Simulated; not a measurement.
# Cd4Pd4Eu4, a composed functional: a self-consistent calculation at fixed positions

Program: an electronic-structure code (development build), plane waves with its own PAW datasets. The cell is disordered. It was generated, and needn't be a real material.

## Input

Lengths are in Å, energies in eV and positions fractional. Keys for the starting density, mixing and convergence are left out.

```yaml
crystal:
  lattice:
    - [7.289089, -1.509089, 0.193313]
    - [0.803739, 6.965581, 0.116936]
    - [-0.796419, 0.646046, 6.106314]
  atoms:
    - { symbol: Cd, position: [0.661553, 0.284602, 0.173344] }
    - { symbol: Cd, position: [0.224118, 0.607466, 0.218947] }
    - { symbol: Cd, position: [0.587742, 0.581189, 0.388959] }
    - { symbol: Cd, position: [0.063197, 0.08352, 0.659719] }
    - { symbol: Pd, position: [0.479939, 0.46639, 0.807524] }
    - { symbol: Pd, position: [0.340403, 0.277127, 0.455557] }
    - { symbol: Pd, position: [0.828063, 0.355355, 0.709908] }
    - { symbol: Pd, position: [0.172292, 0.723848, 0.617638] }
    - { symbol: Eu, position: [0.832146, 0.68156, 0.004907] }
    - { symbol: Eu, position: [0.654264, 0.972294, 0.560479] }
    - { symbol: Eu, position: [0.400211, 0.969568, 0.977218] }
    - { symbol: Eu, position: [0.022741, 0.116855, 0.149462] }
kpoints:
  mp_grid: { grid: [3, 3, 3], shift: [0.0, 0.0, 0.5] }
magnetization:
  spin_polarized: false
scf:
  occupations: { method: fermi_dirac }
  lower_state_search: "off"
hamiltonian:
  pseudopotentials: { kind: paw }
  xc: { exchange: b88, correlation: pbe }
basis:
  ecutwfc: 420
```

## Result

- Free energy: -96210.0398 eV per cell, -8017.5033 eV per atom (its zero depends on the PAW datasets)
- Energy extrapolated to zero smearing: -96208.2665 eV per cell
- Valence electrons: 220
- k-points at the start of the run: 14
- Spin: not polarised

Electrons near each atom are the smooth valence density's integral over a sphere (radii in Å: Cd 1.40, Pd 1.40, Eu 1.40). The spheres may overlap, only waves up to 11 Å⁻¹ are summed, and the values aren't ionic charges.

| Atom | Electrons |
|---|---|
| Cd 1 | 18.88 |
| Cd 2 | 18.79 |
| Cd 3 | 18.88 |
| Cd 4 | 18.88 |
| Pd 5 | 17.12 |
| Pd 6 | 17.22 |
| Pd 7 | 17.10 |
| Pd 8 | 17.02 |
| Eu 9 | 14.75 |
| Eu 10 | 14.76 |
| Eu 11 | 14.75 |
| Eu 12 | 14.75 |

Long-wave Fourier components of the smooth valence density, as its integral over the cell times exp(-iG·r), in electrons:

| h k l | d, Å | Re | Im |
|---|---|---|---|
| 1 0 0 | 7.369 | -13.7 | -1.64 |
| 0 1 0 | 6.953 | -16.2 | -14.2 |
| 0 0 1 | 6.118 | -13.7 | 2.64 |
| 1 -1 0 | 5.263 | 10.2 | -10.7 |
| 1 0 -1 | 4.993 | 7.28 | -1.61 |
| 1 1 0 | 4.874 | 41.3 | -6.52 |
| 0 1 1 | 4.828 | 2.21 | 17.9 |
| 1 0 1 | 4.465 | 2.75 | 23.2 |
| 0 1 -1 | 4.389 | 0.79 | -8.14 |
| 1 -1 -1 | 4.332 | -21.2 | -16.4 |
| 1 1 -1 | 3.827 | -20.3 | -9.21 |
| 1 1 1 | 3.797 | 10.3 | -7.79 |
| 1 -1 1 | 3.718 | -10.1 | -14.5 |
| 2 0 0 | 3.685 | -6.91 | -20.7 |

This state isn't known to be the ground state.
